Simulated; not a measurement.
# Mn2Cl4, PBE +U: a self-consistent calculation at fixed positions

Program: an electronic-structure code (development build), plane waves with its own PAW datasets. The cell is a known structure type with other elements put in, at an estimated volume. It was generated, and needn't be a real material.

## Input

Lengths are in Å, energies in eV and positions fractional. Keys for the starting density, mixing and convergence are left out.

```yaml
crystal:
  lattice:
    - [6.02923993, 0.0, 0.0]
    - [0.0, 6.02923993, 0.0]
    - [0.0, 0.0, 3.96333098]
  atoms:
    - { symbol: Mn, position: [0.0, 0.0, 0.0], spin: 5.0 }
    - { symbol: Mn, position: [0.5, 0.5, 0.5], spin: -5.0 }
    - { symbol: Cl, position: [0.304, 0.304, 0.0] }
    - { symbol: Cl, position: [0.696, 0.696, 0.0] }
    - { symbol: Cl, position: [0.804, 0.196, 0.5] }
    - { symbol: Cl, position: [0.196, 0.804, 0.5] }
kpoints:
  mp_grid: { grid: [3, 3, 5], shift: [0.0, 0.0, 0.5] }
magnetization:
  spin_polarized: true
scf:
  occupations: { method: fermi_dirac, width: 0.08 }
hamiltonian:
  pseudopotentials: { kind: paw }
  xc: pbe
  hubbard:
    projectors: all-electron-ortho-atomic
    sites: [{ species: Mn, l: d, u_eff: 6.99 }]
basis:
  ecutwfc: 420
```

## Result

- Free energy: -12120.2637 eV per cell, -2020.0440 eV per atom (its zero depends on the PAW datasets)
- Energy extrapolated to zero smearing: -12120.2637 eV per cell
- Valence electrons: 58
- k-points at the start of the run: 12
- Spin: collinear
- Total spin moment of the cell: about 0.0 μB

Electrons near each atom are the smooth valence density's integral over a sphere (radii in Å: Mn 1.40, Cl 1.28). The spheres may overlap, only waves up to 11 Å⁻¹ are summed, and the values aren't ionic charges. The spin moments are the program's own, from other spheres that don't overlap.

| Atom | Electrons | Spin moment, μB |
|---|---|---|
| Mn 1 | 13.67 | 4.59 |
| Mn 2 | 13.67 | -4.59 |
| Cl 3 | 6.26 | -0.01 |
| Cl 4 | 6.26 | -0.01 |
| Cl 5 | 6.26 | 0.01 |
| Cl 6 | 6.26 | 0.01 |

Long-wave Fourier components of the smooth valence density, as its integral over the cell times exp(-iG·r), in electrons:

| h k l | d, Å | Re | Im |
|---|---|---|---|
| 1 1 0 | 4.263 | 26.0 | 0.00 |
| 1 -1 0 | 4.263 | 26.0 | 0.00 |
| 0 1 1 | 3.312 | 16.2 | 0.00 |
| 0 1 -1 | 3.312 | 16.2 | 0.00 |
| 1 0 1 | 3.312 | 16.2 | 0.00 |
| 1 0 -1 | 3.312 | 16.2 | 0.00 |
| 0 2 0 | 3.015 | 9.58 | 0.00 |
| 2 0 0 | 3.015 | 9.58 | 0.00 |
| 1 1 1 | 2.903 | -12.0 | 0.00 |
| 1 1 -1 | 2.903 | -12.0 | 0.00 |
| 1 -1 1 | 2.903 | 12.0 | 0.00 |
| 1 -1 -1 | 2.903 | 12.0 | 0.00 |
| 1 2 0 | 2.696 | 7.07 | 0.00 |
| 1 -2 0 | 2.696 | -7.07 | 0.00 |

This state isn't known to be the ground state.
